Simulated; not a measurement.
# Ba2ZnN2NdB6, RPBE: a self-consistent calculation at fixed positions

Program: an electronic-structure code (development build), plane waves with its own PAW datasets. The cell is a stack of two films. It was generated, and needn't be a real material.

## Input

Lengths are in Å, energies in eV and positions fractional. Keys for the starting density, mixing and convergence are left out.

```yaml
crystal:
  lattice:
    - [4.051704, -0.02831, 0.027824]
    - [0.02831, -4.143286, 0.054467]
    - [0.079139, -0.154915, 11.592066]
  atoms:
    - { symbol: Ba, position: [0.698779, 0.782702, 0.091509] }
    - { symbol: Ba, position: [0.228342, 0.274501, 0.305635] }
    - { symbol: Zn, position: [0.715179, 0.769901, 0.475193] }
    - { symbol: "N", position: [0.722019, 0.783849, 0.32553] }
    - { symbol: "N", position: [0.217313, 0.300238, 0.075344] }
    - { symbol: Nd, position: [0.472632, 0.292488, 0.833913] }
    - { symbol: B, position: [0.968821, 0.801103, 0.906662] }
    - { symbol: B, position: [0.957032, 0.513497, 0.652966] }
    - { symbol: B, position: [0.961618, 0.799158, 0.759044] }
    - { symbol: B, position: [0.966212, 0.080403, 0.65706] }
    - { symbol: B, position: [0.657434, 0.796018, 0.658038] }
    - { symbol: B, position: [0.244689, 0.794183, 0.657489] }
kpoints:
  mp_grid: { grid: [5, 4, 2], shift: [0.0, 0.5, 0.5] }
magnetization:
  spin_polarized: false
scf:
  occupations: { method: fermi_dirac, width: 0.0229 }
  lower_state_search: "off"
hamiltonian:
  pseudopotentials: { kind: paw }
  xc: rpbe
basis:
  ecutwfc: 420
```

## Result

- Free energy: -24292.5671 eV per cell, -2024.3806 eV per atom (its zero depends on the PAW datasets)
- Energy extrapolated to zero smearing: -24292.5471 eV per cell
- Valence electrons: 74
- k-points at the start of the run: 20
- Spin: not polarised

Electrons near each atom are the smooth valence density's integral over a sphere (radii in Å: Ba 1.40, Zn 1.40, N 1.02, Nd 1.40, B 1.15). The spheres may overlap, only waves up to 11 Å⁻¹ are summed, and the values aren't ionic charges.

| Atom | Electrons |
|---|---|
| Ba 1 | 7.53 |
| Ba 2 | 7.42 |
| Zn 3 | 11.82 |
| N 4 | 4.82 |
| N 5 | 4.50 |
| Nd 6 | 11.42 |
| B 7 | 2.65 |
| B 8 | 3.39 |
| B 9 | 3.74 |
| B 10 | 3.44 |
| B 11 | 3.57 |
| B 12 | 3.64 |

Long-wave Fourier components of the smooth valence density, as its integral over the cell times exp(-iG·r), in electrons:

| h k l | d, Å | Re | Im |
|---|---|---|---|
| 0 0 1 | 11.588 | -1.96 | 3.27 |
| 0 0 2 | 5.794 | -3.11 | 4.28 |
| 0 1 0 | 4.142 | 0.89 | 8.12 |
| 1 0 0 | 4.051 | -4.93 | 9.23 |
| 0 1 1 | 3.933 | 0.57 | -13.4 |
| 0 1 -1 | 3.868 | -5.70 | -12.3 |
| 0 0 3 | 3.863 | -1.52 | -8.62 |
| 1 0 1 | 3.840 | -1.18 | -10.9 |
| 1 0 -1 | 3.808 | -3.74 | -8.28 |
| 0 1 2 | 3.412 | 5.86 | 9.58 |
| 1 0 2 | 3.341 | -1.39 | 1.75 |
| 0 1 -2 | 3.328 | -3.46 | 11.4 |
| 1 0 -2 | 3.299 | 1.22 | 15.6 |
| 1 1 0 | 2.916 | -20.7 | 6.85 |

This state isn't known to be the ground state.
